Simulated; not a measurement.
# HgBr6K2, a composed functional: a self-consistent calculation at fixed positions

Program: an electronic-structure code (development build), plane waves with its own PAW datasets. The cell is a known structure type with other elements put in, then strained and with its atoms displaced. It was generated, and needn't be a real material.

## Input

Lengths are in Å, energies in eV and positions fractional. Keys for the starting density, mixing and convergence are left out.

```yaml
crystal:
  lattice:
    - [0.018268, 5.415648, 5.319117]
    - [5.392176, 0.030585, 5.3068]
    - [5.393216, 5.404371, 0.029544]
  atoms:
    - { symbol: Hg, position: [0.954485, 0.013766, 0.011325] }
    - { symbol: Br, position: [0.775551, 0.233668, 0.207263] }
    - { symbol: Br, position: [0.290952, 0.792649, 0.180196] }
    - { symbol: Br, position: [0.216242, 0.70536, 0.782696] }
    - { symbol: Br, position: [0.750718, 0.270705, 0.76899] }
    - { symbol: Br, position: [0.241682, 0.215185, 0.813881] }
    - { symbol: Br, position: [0.771912, 0.763765, 0.241119] }
    - { symbol: K, position: [0.211913, 0.289415, 0.28188] }
    - { symbol: K, position: [0.737107, 0.780819, 0.722236] }
kpoints:
  mp_grid: { grid: [3, 3, 3], shift: [0.5, 0.5, 0.5] }
magnetization:
  spin_polarized: false
scf:
  occupations: { method: fermi_dirac }
  lower_state_search: "off"
hamiltonian:
  pseudopotentials: { kind: paw }
  xc: { exchange: r2scan, correlation: pbe }
basis:
  ecutwfc: 500
```

## Result

- Free energy: -33672.0757 eV per cell, -3741.3417 eV per atom (its zero depends on the PAW datasets)
- Energy extrapolated to zero smearing: -33671.9863 eV per cell
- Valence electrons: 80
- k-points at the start of the run: 14
- Spin: not polarised

Electrons near each atom are the smooth valence density's integral over a sphere (radii in Å: Hg 1.40, Br 1.40, K 1.40). The spheres may overlap, only waves up to 11 Å⁻¹ are summed, and the values aren't ionic charges.

| Atom | Electrons |
|---|---|
| Hg 1 | 18.97 |
| Br 2 | 6.33 |
| Br 3 | 6.04 |
| Br 4 | 6.01 |
| Br 5 | 6.20 |
| Br 6 | 6.04 |
| Br 7 | 6.26 |
| K 8 | 7.78 |
| K 9 | 7.78 |

Long-wave Fourier components of the smooth valence density, as its integral over the cell times exp(-iG·r), in electrons:

| h k l | d, Å | Re | Im |
|---|---|---|---|
| 1 1 1 | 6.217 | 20.1 | 1.84 |
| 1 0 0 | 6.189 | 19.7 | 5.28 |
| 0 0 1 | 6.172 | 23.1 | -1.02 |
| 0 1 0 | 6.170 | 18.5 | -1.57 |
| 1 0 1 | 5.395 | 12.9 | -0.45 |
| 0 1 1 | 5.383 | 13.9 | -3.33 |
| 1 1 0 | 5.298 | 12.0 | 2.78 |
| 1 1 2 | 3.817 | 18.0 | -4.78 |
| 1 -1 0 | 3.804 | 16.4 | 9.70 |
| 2 1 1 | 3.795 | 17.1 | 13.1 |
| 1 2 1 | 3.782 | 18.0 | -8.50 |
| 1 0 -1 | 3.770 | 17.1 | 4.00 |
| 0 1 -1 | 3.765 | 19.0 | -0.52 |
| 2 1 2 | 3.258 | 7.72 | 4.73 |

This state isn't known to be the ground state.
